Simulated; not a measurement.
# O2Co, a composed functional: a self-consistent calculation at fixed positions

Program: an electronic-structure code (development build), plane waves with its own PAW datasets. The cell is a crystal's, with a point defect. It was generated, and needn't be a real material.

## Input

Lengths are in Å, energies in eV and positions fractional. Keys for the starting density, mixing and convergence are left out.

```yaml
crystal:
  lattice:
    - [1.614625, 2.847007, 0.030269]
    - [-1.805722, 2.957337, -0.087047]
    - [0.258919, -1.98933, 5.201121]
  atoms:
    - { symbol: O, position: [0.229262, 0.206071, 0.652783], spin: 0.0 }
    - { symbol: O, position: [0.764727, 0.721656, 0.311362], spin: 0.0 }
    - { symbol: Co, position: [0.001088, 0.997687, 0.985402], spin: 3.0 }
kpoints:
  mp_grid: { grid: [4, 4, 2], shift: [0, 0, 0] }
magnetization:
  spin_polarized: true
scf:
  occupations: { method: fermi_dirac }
hamiltonian:
  pseudopotentials: { kind: paw }
  xc:
    exchange: pbe
    correlation: pbe
    exx: { coeff: 0.122, omega: 0.249 }
basis:
  ecutwfc: 420
```

## Result

The hybrid ran on the mesh above. Its free energy and density were then corrected to a 6×6×4 mesh, by adding the change that a PBE run showed between the two meshes.

- Free energy: -6250.6797 eV per cell, -2083.5599 eV per atom (its zero depends on the PAW datasets)
- Valence electrons: 29
- k-points at the start of the run: 20
- Spin: collinear
- Total spin moment of the cell: about 5.0 μB

Electrons near each atom are the smooth valence density's integral over a sphere (radii in Å: O 0.95, Co 1.39). The spheres may overlap, only waves up to 11 Å⁻¹ are summed, and the values aren't ionic charges. The spin moments are the program's own, from other spheres that don't overlap.

| Atom | Electrons | Spin moment, μB |
|---|---|---|
| O 1 | 5.20 | 1.18 |
| O 2 | 5.20 | 1.16 |
| Co 3 | 15.45 | 2.62 |

Long-wave Fourier components of the smooth valence density, as the integral over the cell of the density times exp(-iG·r), in electrons:

| h k l | d, Å | Re | Im |
|---|---|---|---|
| 0 0 1 | 5.172 | 9.58 | 0.77 |
| 0 1 0 | 2.929 | 12.6 | 0.25 |
| 0 1 -1 | 2.888 | 4.73 | -1.80 |
| 1 1 -1 | 2.857 | 14.8 | -0.69 |
| 1 0 0 | 2.837 | 12.9 | -0.10 |
| 1 1 0 | 2.699 | 3.98 | -1.87 |
| 1 0 -1 | 2.639 | 4.15 | -0.43 |
| 0 0 2 | 2.586 | 7.26 | 1.17 |
| 1 0 1 | 2.360 | 16.6 | 1.70 |
| 1 1 -2 | 2.340 | 15.4 | -1.76 |
| 0 1 1 | 2.306 | 16.0 | 3.04 |
| 0 1 -2 | 2.248 | 15.6 | -1.77 |
| 1 1 1 | 2.100 | 13.4 | 2.32 |
| 1 0 -2 | 2.051 | 14.2 | -2.77 |

This state isn't known to be the ground state. The atoms' spin moments are those before the correction to the finer mesh. A hybrid can settle in a wrong state on a partly filled d or f shell, so these values are doubtful.
